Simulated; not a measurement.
# Ge2La4Te4Rh12Ta4, r2SCAN: a self-consistent calculation at fixed positions

Program: an electronic-structure code (development build), plane waves with its own PAW datasets. The cell is a stack of two films. It was generated, and needn't be a real material.

## Input

Lengths are in Å, energies in eV and positions fractional. Keys for the starting density, mixing and convergence are left out.

```yaml
crystal:
  lattice:
    - [4.262254, -0.184974, 0.109918]
    - [0.947397, 3.784782, 0.073037]
    - [0.993699, 0.429541, 37.974098]
  atoms:
    - { symbol: Ge, position: [0.685288, 0.074394, 0.145339], spin: 0.0 }
    - { symbol: Ge, position: [0.321978, 0.741679, 0.436169], spin: 0.0 }
    - { symbol: La, position: [0.987034, 0.403299, 0.193172], spin: 0.0 }
    - { symbol: La, position: [0.633668, 0.087946, 0.481515], spin: 0.0 }
    - { symbol: La, position: [0.31407, 0.729607, 0.100461], spin: 0.0 }
    - { symbol: La, position: [0.985337, 0.427388, 0.392125], spin: 0.0 }
    - { symbol: Te, position: [0.339429, 0.776304, 0.245234], spin: 0.0 }
    - { symbol: Te, position: [0.015099, 0.383588, 0.537038], spin: 0.0 }
    - { symbol: Te, position: [0.001493, 0.432467, 0.043566], spin: 0.0 }
    - { symbol: Te, position: [0.653596, 0.079607, 0.335647], spin: 0.0 }
    - { symbol: Rh, position: [0.832592, 0.027215, 0.664126], spin: 1.0 }
    - { symbol: Rh, position: [0.840356, 0.051278, 0.770573], spin: 1.0 }
    - { symbol: Rh, position: [0.842563, 0.047722, 0.870744], spin: 1.0 }
    - { symbol: Rh, position: [0.839898, 0.081269, 0.973901], spin: 1.0 }
    - { symbol: Rh, position: [0.371552, 0.03371, 0.619713], spin: 1.0 }
    - { symbol: Rh, position: [0.365266, 0.016784, 0.716118], spin: 1.0 }
    - { symbol: Rh, position: [0.375398, 0.020461, 0.821002], spin: 1.0 }
    - { symbol: Rh, position: [0.335152, 0.051877, 0.918705], spin: 1.0 }
    - { symbol: Rh, position: [0.846334, 0.580961, 0.619029], spin: 1.0 }
    - { symbol: Rh, position: [0.830996, 0.56971, 0.720911], spin: 1.0 }
    - { symbol: Rh, position: [0.868322, 0.543865, 0.815549], spin: 1.0 }
    - { symbol: Rh, position: [0.802603, 0.557149, 0.922432], spin: 1.0 }
    - { symbol: Ta, position: [0.373468, 0.532533, 0.66714], spin: 0.0 }
    - { symbol: Ta, position: [0.340728, 0.584053, 0.768337], spin: 0.0 }
    - { symbol: Ta, position: [0.366177, 0.556676, 0.874453], spin: 0.0 }
    - { symbol: Ta, position: [0.325636, 0.592338, 0.974148], spin: 0.0 }
kpoints:
  mp_grid: { grid: [4, 5, 1], shift: [0.0, 0.0, 0.5] }
magnetization:
  spin_polarized: true
scf:
  occupations: { method: cold, width: 0.0627 }
hamiltonian:
  pseudopotentials: { kind: paw }
  xc: r2scan
basis:
  ecutwfc: 500
```

## Result

- Free energy: -178411.9342 eV per cell, -6861.9975 eV per atom (its zero depends on the PAW datasets)
- Energy extrapolated to zero smearing: -178411.9347 eV per cell
- Valence electrons: 392
- k-points at the start of the run: 11
- Spin: collinear

Electrons near each atom are the smooth valence density's integral over a sphere (radii in Å: Ge 1.40, La 1.40, Te 1.40, Rh 1.40, Ta 1.40). The spheres may overlap, only waves up to 11 Å⁻¹ are summed, and the values aren't ionic charges. The spin moments are the program's own, from other spheres that don't overlap.

| Atom | Electrons | Spin moment, μB |
|---|---|---|
| Ge 1 | 13.03 | 0.00 |
| Ge 2 | 13.12 | 0.05 |
| La 3 | 8.19 | 0.00 |
| La 4 | 8.20 | 0.02 |
| La 5 | 8.20 | 0.00 |
| La 6 | 8.20 | 0.02 |
| Te 7 | 14.08 | 0.02 |
| Te 8 | 14.07 | 0.02 |
| Te 9 | 14.15 | 0.00 |
| Te 10 | 14.03 | 0.03 |
| Rh 11 | 16.50 | 0.07 |
| Rh 12 | 16.48 | -0.04 |
| Rh 13 | 16.38 | -0.03 |
| Rh 14 | 16.25 | -0.02 |
| Rh 15 | 16.31 | 0.12 |
| Rh 16 | 16.51 | -0.01 |
| Rh 17 | 16.40 | -0.02 |
| Rh 18 | 16.52 | -0.02 |
| Rh 19 | 16.30 | 0.20 |
| Rh 20 | 16.42 | 0.00 |
| Rh 21 | 16.40 | -0.06 |
| Rh 22 | 16.42 | -0.03 |
| Ta 23 | 11.22 | -0.01 |
| Ta 24 | 11.22 | 0.01 |
| Ta 25 | 11.21 | 0.01 |
| Ta 26 | 10.93 | -0.01 |

Long-wave Fourier components of the smooth valence density, as its integral over the cell times exp(-iG·r), in electrons:

| h k l | d, Å | Re | Im |
|---|---|---|---|
| 0 0 1 | 37.926 | 32.3 | 114 |
| 0 0 2 | 18.963 | -30.1 | 17.5 |
| 0 0 3 | 12.642 | 10.5 | 6.58 |
| 0 0 4 | 9.482 | -19.3 | 37.8 |
| 0 0 5 | 7.585 | 2.50 | -3.43 |
| 0 0 6 | 6.321 | 1.89 | 20.0 |
| 0 0 7 | 5.418 | -23.1 | 1.14 |
| 0 0 8 | 4.741 | 8.36 | -2.40 |
| 0 0 9 | 4.214 | -2.22 | 2.07 |
| 1 0 0 | 4.176 | 7.20 | 20.1 |
| 1 0 1 | 4.172 | -6.68 | 15.3 |
| 1 0 -1 | 4.131 | 22.4 | -2.35 |
| 1 0 2 | 4.118 | 20.7 | -17.7 |
| 1 0 -2 | 4.041 | 20.4 | 2.68 |

This state isn't known to be the ground state.
